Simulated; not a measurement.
# GeNi2Li3O6, a composed functional: a self-consistent calculation at fixed positions

Program: an electronic-structure code (development build), plane waves with its own PAW datasets. The cell is a crystal's, with a point defect. It was generated, and needn't be a real material.

## Input

Lengths are in Å, energies in eV and positions fractional. Keys for the starting density, mixing and convergence are left out.

```yaml
crystal:
  lattice:
    - [2.464661, 4.448891, 0.095319]
    - [2.727272, -4.600663, -0.070941]
    - [1.718471, -0.140932, -4.919062]
  atoms:
    - { symbol: Ge, position: [0.00796, 0.995666, 0.002195] }
    - { symbol: Ni, position: [0.320332, 0.660243, 0.005192] }
    - { symbol: Ni, position: [0.670711, 0.3403, 0.999066] }
    - { symbol: Li, position: [0.179388, 0.853573, 0.492303] }
    - { symbol: Li, position: [0.817976, 0.160306, 0.494773] }
    - { symbol: Li, position: [0.506685, 0.49772, 0.508934] }
    - { symbol: O, position: [0.777094, 0.762308, 0.762074] }
    - { symbol: O, position: [0.223846, 0.2293, 0.230956] }
    - { symbol: O, position: [0.430799, 0.099139, 0.765767] }
    - { symbol: O, position: [0.920124, 0.594301, 0.218819] }
    - { symbol: O, position: [0.596635, 0.911546, 0.220674] }
    - { symbol: O, position: [0.071084, 0.405684, 0.77494] }
kpoints:
  mp_grid: { grid: [4, 4, 4], shift: [0.0, 0.5, 0.0] }
magnetization:
  spin_polarized: false
scf:
  occupations: { method: fermi_dirac, width: 0.0283 }
  lower_state_search: "off"
hamiltonian:
  pseudopotentials: { kind: paw }
  xc:
    exchange: { pbe: { weight: 1.0, kappa: 1.061, mu: 0.1006 } }
    correlation: pbesol
total_charge: 1
basis:
  ecutwfc: 420
```

## Result

- Free energy: -19804.4904 eV per cell, -1650.3742 eV per atom (its zero depends on the PAW datasets)
- Energy extrapolated to zero smearing: -19804.4740 eV per cell
- Valence electrons: 94
- k-points at the start of the run: 32
- Spin: not polarised

Electrons near each atom are the smooth valence density's integral over a sphere (radii in Å: Ge 1.40, Ni 1.38, Li 1.40, O 0.95). The spheres may overlap, only waves up to 11 Å⁻¹ are summed, and the values aren't ionic charges.

| Atom | Electrons |
|---|---|
| Ge 1 | 13.48 |
| Ni 2 | 17.60 |
| Ni 3 | 17.71 |
| Li 4 | 3.02 |
| Li 5 | 3.01 |
| Li 6 | 2.96 |
| O 7 | 5.54 |
| O 8 | 5.56 |
| O 9 | 5.55 |
| O 10 | 5.58 |
| O 11 | 5.54 |
| O 12 | 5.52 |

Long-wave Fourier components of the smooth valence density, as its integral over the cell times exp(-iG·r), in electrons:

| h k l | d, Å | Re | Im |
|---|---|---|---|
| 0 0 1 | 4.925 | 40.8 | -0.50 |
| 1 -1 0 | 4.517 | -3.76 | -1.78 |
| 0 1 0 | 4.391 | -3.84 | -0.07 |
| 1 0 0 | 4.236 | -1.08 | 0.20 |
| 0 1 1 | 3.934 | -4.07 | -0.05 |
| 1 0 1 | 3.731 | -2.90 | -1.23 |
| 1 -1 -1 | 3.392 | -6.07 | -0.35 |
| 1 -1 1 | 3.269 | -3.50 | -1.22 |
| 0 1 -1 | 2.868 | -6.60 | 0.95 |
| 1 0 -1 | 2.862 | -1.07 | -0.30 |
| 1 -2 0 | 2.617 | 29.3 | -0.37 |
| 1 1 1 | 2.550 | 23.3 | 0.13 |
| 1 -2 -1 | 2.536 | 15.3 | 1.50 |
| 2 -1 0 | 2.519 | 28.9 | 0.27 |

This state isn't known to be the ground state.
